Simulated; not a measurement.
# Br2Rh2O4H8, PBE: a self-consistent calculation at fixed positions

Program: an electronic-structure code (development build), plane waves with its own PAW datasets. The cell is a known structure type with other elements put in, then strained and with its atoms displaced. It was generated, and needn't be a real material.

## Input

Lengths are in Å, energies in eV and positions fractional. Keys for the starting density, mixing and convergence are left out.

```yaml
crystal:
  lattice:
    - [5.484906, 0.082019, 0.073021]
    - [2.828369, 6.099439, -0.173726]
    - [1.038604, 2.631397, 5.585525]
  atoms:
    - { symbol: Br, position: [0.255083, 0.123429, 0.236754] }
    - { symbol: Br, position: [0.741655, 0.877055, 0.779101] }
    - { symbol: Rh, position: [0.298195, 0.388029, 0.473386] }
    - { symbol: Rh, position: [0.691517, 0.623166, 0.515141] }
    - { symbol: O, position: [0.993253, 0.71551, 0.292418] }
    - { symbol: O, position: [0.024915, 0.277454, 0.700822] }
    - { symbol: O, position: [0.611535, 0.471368, 0.289778] }
    - { symbol: O, position: [0.383721, 0.524912, 0.712758] }
    - { symbol: H, position: [0.979045, 0.858319, 0.320177] }
    - { symbol: H, position: [0.022359, 0.134696, 0.685402] }
    - { symbol: H, position: [0.805247, 0.372781, 0.30885] }
    - { symbol: H, position: [0.188672, 0.624417, 0.696616] }
    - { symbol: H, position: [0.573784, 0.629799, 0.1424] }
    - { symbol: H, position: [0.416009, 0.373492, 0.865909] }
    - { symbol: H, position: [0.96414, 0.789049, 0.129587] }
    - { symbol: H, position: [0.036098, 0.21989, 0.869174] }
kpoints:
  mp_grid: { grid: [4, 3, 3], shift: [0.0, 0.0, 0.0] }
magnetization:
  spin_polarized: false
scf:
  occupations: { method: fermi_dirac }
  lower_state_search: "off"
hamiltonian:
  pseudopotentials: { kind: paw }
  xc: pbe
basis:
  ecutwfc: 420
```

## Result

- Free energy: -20764.0150 eV per cell, -1297.7509 eV per atom (its zero depends on the PAW datasets)
- Energy extrapolated to zero smearing: -20763.8561 eV per cell
- Valence electrons: 80
- k-points at the start of the run: 19
- Spin: not polarised

Electrons near each atom are the smooth valence density's integral over a sphere (radii in Å: Br 1.40, Rh 1.40, O 0.95, H 0.66). The spheres may overlap, only waves up to 11 Å⁻¹ are summed, and the values aren't ionic charges.

| Atom | Electrons |
|---|---|
| Br 1 | 6.04 |
| Br 2 | 6.04 |
| Rh 3 | 16.38 |
| Rh 4 | 16.23 |
| O 5 | 6.05 |
| O 6 | 6.02 |
| O 7 | 5.99 |
| O 8 | 5.97 |
| H 9 | 0.93 |
| H 10 | 0.94 |
| H 11 | 1.02 |
| H 12 | 1.01 |
| H 13 | 0.88 |
| H 14 | 0.89 |
| H 15 | 1.15 |
| H 16 | 1.07 |

Long-wave Fourier components of the smooth valence density, as its integral over the cell times exp(-iG·r), in electrons:

| h k l | d, Å | Re | Im |
|---|---|---|---|
| 0 0 1 | 5.659 | -32.7 | -1.16 |
| 0 1 0 | 5.573 | -27.7 | 0.61 |
| 0 1 1 | 5.096 | 25.1 | 0.77 |
| 1 0 0 | 4.943 | -5.19 | -1.06 |
| 1 1 0 | 4.761 | -10.6 | 0.34 |
| 1 1 1 | 4.447 | 9.13 | 0.47 |
| 1 0 -1 | 3.726 | 8.51 | 0.48 |
| 1 0 1 | 3.719 | 4.77 | 0.78 |
| 0 1 -1 | 3.364 | 18.2 | -1.05 |
| 1 2 1 | 3.275 | -17.0 | 0.26 |
| 1 1 -1 | 3.160 | 4.70 | 0.58 |
| 1 -1 0 | 3.129 | 29.8 | 1.48 |
| 0 1 2 | 3.053 | -9.95 | -0.22 |
| 1 -1 -1 | 3.039 | 1.02 | -1.09 |

This state isn't known to be the ground state.
